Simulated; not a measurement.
# Ir2CSb2Ce, PBE: a self-consistent calculation at fixed positions

Program: an electronic-structure code (development build), plane waves with its own PAW datasets. The cell is a known structure type with other elements put in, at an estimated volume. It was generated, and needn't be a real material.

## Input

Lengths are in Å, energies in eV and positions fractional. Keys for the starting density, mixing and convergence are left out.

```yaml
crystal:
  lattice:
    - [0.0, 4.460534, 0.0]
    - [4.460534, 0.0, 0.0]
    - [2.230267, 2.230267, -6.001266]
  atoms:
    - { symbol: Ir, position: [0.75, 0.25, 0.5] }
    - { symbol: Ir, position: [0.25, 0.75, 0.5] }
    - { symbol: C, position: [0.0, 0.0, 0.0] }
    - { symbol: Sb, position: [0.145, 0.145, 0.71] }
    - { symbol: Sb, position: [0.855, 0.855, 0.29] }
    - { symbol: Ce, position: [0.5, 0.5, 0.0] }
kpoints:
  mp_grid: { grid: [4, 4, 3], shift: [0.0, 0.0, 0.0] }
magnetization:
  spin_polarized: false
scf:
  occupations: { method: fermi_dirac }
  lower_state_search: "off"
hamiltonian:
  pseudopotentials: { kind: paw }
  xc: pbe
basis:
  ecutwfc: 420
```

## Result

- Free energy: -43661.9732 eV per cell, -7276.9955 eV per atom (its zero depends on the PAW datasets)
- Energy extrapolated to zero smearing: -43661.7924 eV per cell
- Valence electrons: 80
- k-points at the start of the run: 17
- Spin: not polarised

Electrons near each atom are the smooth valence density's integral over a sphere (radii in Å: Ir 1.40, C 1.06, Sb 1.40, Ce 1.40). The spheres may overlap, only waves up to 11 Å⁻¹ are summed, and the values aren't ionic charges.

| Atom | Electrons |
|---|---|
| Ir 1 | 16.13 |
| Ir 2 | 16.13 |
| C 3 | 4.47 |
| Sb 4 | 14.04 |
| Sb 5 | 14.04 |
| Ce 6 | 9.20 |

Long-wave Fourier components of the smooth valence density, as its integral over the cell times exp(-iG·r), in electrons:

| h k l | d, Å | Re | Im |
|---|---|---|---|
| 0 0 1 | 6.001 | -23.3 | 0.00 |
| 0 1 0 | 4.181 | 9.71 | 0.00 |
| 0 1 1 | 4.181 | 9.71 | 0.00 |
| 1 0 0 | 4.181 | 9.71 | 0.00 |
| 1 0 1 | 4.181 | 9.71 | 0.00 |
| 1 1 1 | 3.154 | 4.98 | 0.00 |
| 1 -1 0 | 3.154 | 4.98 | 0.00 |
| 0 0 2 | 3.001 | 11.3 | 0.00 |
| 0 1 2 | 2.978 | -18.1 | 0.00 |
| 0 1 -1 | 2.978 | -18.1 | 0.00 |
| 1 0 2 | 2.978 | -18.1 | 0.00 |
| 1 0 -1 | 2.978 | -18.1 | 0.00 |
| 1 1 0 | 2.792 | 20.7 | 0.00 |
| 1 1 2 | 2.792 | 20.7 | 0.00 |

This state isn't known to be the ground state.
